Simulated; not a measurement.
# F6NBiRb2, LDA with spin-orbit coupling: a self-consistent calculation at fixed positions

Program: an electronic-structure code (development build), plane waves with its own PAW datasets. The cell is a known structure type with other elements put in, at an estimated volume. It was generated, and needn't be a real material.

## Input

Lengths are in Å, energies in eV and positions fractional. Keys for the starting density, mixing and convergence are left out.

```yaml
crystal:
  lattice:
    - [0.0, 4.417453, 4.417453]
    - [4.417453, 0.0, 4.417453]
    - [4.417453, 4.417453, 0.0]
  atoms:
    - { symbol: F, position: [0.76, 0.24, 0.24] }
    - { symbol: F, position: [0.24, 0.76, 0.24] }
    - { symbol: F, position: [0.24, 0.76, 0.76] }
    - { symbol: F, position: [0.76, 0.24, 0.76] }
    - { symbol: F, position: [0.24, 0.24, 0.76] }
    - { symbol: F, position: [0.76, 0.76, 0.24] }
    - { symbol: "N", position: [0.5, 0.5, 0.5] }
    - { symbol: Bi, position: [0.0, 0.0, 0.0] }
    - { symbol: Rb, position: [0.25, 0.25, 0.25] }
    - { symbol: Rb, position: [0.75, 0.75, 0.75] }
kpoints:
  mp_grid: { grid: [4, 4, 4], shift: [0.0, 0.0, 0.0] }
magnetization:
  noncollinear: true
  spin_orbit: true
scf:
  occupations: { method: fermi_dirac }
hamiltonian:
  pseudopotentials: { kind: paw_fr }
  xc: lda
basis:
  ecutwfc: 420
```

## Result

- Free energy: -23601.9503 eV per cell, -2360.1950 eV per atom (its zero depends on the PAW datasets)
- Energy extrapolated to zero smearing: -23601.8338 eV per cell
- Valence electrons: 80
- k-points at the start of the run: 8
- Spin: spinor wavefunctions, with every site's spin moment under 0.01 μB

Electrons near each atom are the smooth valence density's integral over a sphere (radii in Å: F 0.96, N 1.02, Bi 1.40, Rb 1.40). The spheres may overlap, only waves up to 11 Å⁻¹ are summed, and the values aren't ionic charges.

| Atom | Electrons |
|---|---|
| F 1 | 6.64 |
| F 2 | 6.64 |
| F 3 | 6.64 |
| F 4 | 6.64 |
| F 5 | 6.64 |
| F 6 | 6.64 |
| N 7 | 4.00 |
| Bi 8 | 13.06 |
| Rb 9 | 7.43 |
| Rb 10 | 7.43 |

Long-wave Fourier components of the smooth valence density, as its integral over the cell times exp(-iG·r), in electrons:

| h k l | d, Å | Re | Im |
|---|---|---|---|
| 0 0 1 | 5.101 | 9.58 | 0.00 |
| 0 1 0 | 5.101 | 9.58 | 0.00 |
| 1 0 0 | 5.101 | 9.58 | 0.00 |
| 1 1 1 | 5.101 | 9.58 | 0.00 |
| 0 1 1 | 4.418 | 15.3 | 0.00 |
| 1 0 1 | 4.418 | 15.3 | 0.00 |
| 1 1 0 | 4.418 | 15.3 | 0.00 |
| 0 1 -1 | 3.124 | 9.12 | 0.00 |
| 1 0 -1 | 3.124 | 9.12 | 0.00 |
| 1 1 2 | 3.124 | 9.12 | 0.00 |
| 1 2 1 | 3.124 | 9.12 | 0.00 |
| 1 -1 0 | 3.124 | 9.12 | 0.00 |
| 2 1 1 | 3.124 | 9.12 | 0.00 |
| 1 1 -1 | 2.664 | 3.51 | 0.00 |

A later search on this cell and these settings reached a lower state, so the state above isn't the ground state.
